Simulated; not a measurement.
# Ir2Gd2, PBE: a self-consistent calculation at fixed positions

Program: an electronic-structure code (development build), plane waves with its own PAW datasets. The cell is a known structure type with other elements put in, at an estimated volume, with no exact symmetry. It was generated, and needn't be a real material.

## Input

Lengths are in Å, energies in eV and positions fractional. Keys for the starting density, mixing and convergence are left out.

```yaml
crystal:
  lattice:
    - [3.497813, 0.042886, -0.0289]
    - [0.042886, 3.400727, 0.002296]
    - [-0.0578, 0.004592, 7.165268]
  atoms:
    - { symbol: Ir, position: [0.037336, 0.041525, 0.4948015] }
    - { symbol: Gd, position: [0.485038, 0.461829, 0.218488], spin: 5.82, spin_axis: [0.0, 0.0, 1.0] }
    - { symbol: Ir, position: [0.037336, 0.041525, 0.9948015] }
    - { symbol: Gd, position: [0.485038, 0.461829, 0.718488], spin: 5.82, spin_axis: [0.86603, 0.0, 0.5] }
kpoints:
  mp_grid: { grid: [5, 5, 3], shift: [0.0, 0.0, 0.0] }
magnetization:
  noncollinear: true
  spin_orbit: false
scf:
  occupations: { method: fermi_dirac }
hamiltonian:
  pseudopotentials: { kind: paw }
  xc: pbe
basis:
  ecutwfc: 420
```

## Result

The moments were held by a constraint that the input above leaves out: spin_locking {"lock_directions": true}.

- Free energy: -42537.5103 eV per cell, -10634.3776 eV per atom (its zero depends on the PAW datasets)
- Energy extrapolated to zero smearing: -42537.4839 eV per cell
- Valence electrons: 70
- k-points at the start of the run: 38
- Spin: spinor wavefunctions
- Total spin moment of the cell: about (6.0, 0.0, 10.4) μB

Electrons near each atom are the smooth valence density's integral over a sphere (radii in Å: Ir 1.40, Gd 1.40). The spheres may overlap, only waves up to 11 Å⁻¹ are summed, and the values aren't ionic charges. The spin moments are the program's own, under a smooth weight round each atom that overlaps its neighbours', so an atom can show some of a neighbour's spin and they needn't add up to the total.

| Atom | Electrons | Spin moment (x, y, z), μB |
|---|---|---|
| Ir 1 | 15.93 | -0.06, 0.00, -0.08 |
| Gd 2 | 15.91 | 0.00, 0.00, 6.66 |
| Ir 3 | 15.93 | -0.04, 0.00, -0.09 |
| Gd 4 | 15.91 | 5.77, 0.00, 3.33 |

Long-wave Fourier components of the smooth valence density, as its integral over the cell times exp(-iG·r), in electrons:

| h k l | d, Å | Re | Im |
|---|---|---|---|
| 0 0 2 | 3.582 | 1.24 | -7.80 |
| 1 0 0 | 3.497 | -1.17 | -7.61 |
| 0 1 0 | 3.400 | -0.84 | -11.4 |
| 1 0 -2 | 2.523 | 32.4 | -10.0 |
| 1 0 2 | 2.482 | 30.9 | 5.35 |
| 1 1 0 | 2.469 | 30.1 | -1.97 |
| 0 1 2 | 2.468 | 29.3 | 7.02 |
| 0 1 -2 | 2.464 | 32.0 | -7.72 |
| 1 -1 0 | 2.408 | 31.8 | -2.03 |
| 1 1 -2 | 2.043 | -3.56 | -5.37 |
| 1 1 2 | 2.023 | 0.46 | -13.6 |
| 1 -1 -2 | 2.010 | 0.06 | 6.33 |
| 1 -1 2 | 1.987 | -1.46 | -2.16 |
| 0 0 4 | 1.791 | 16.4 | 8.76 |
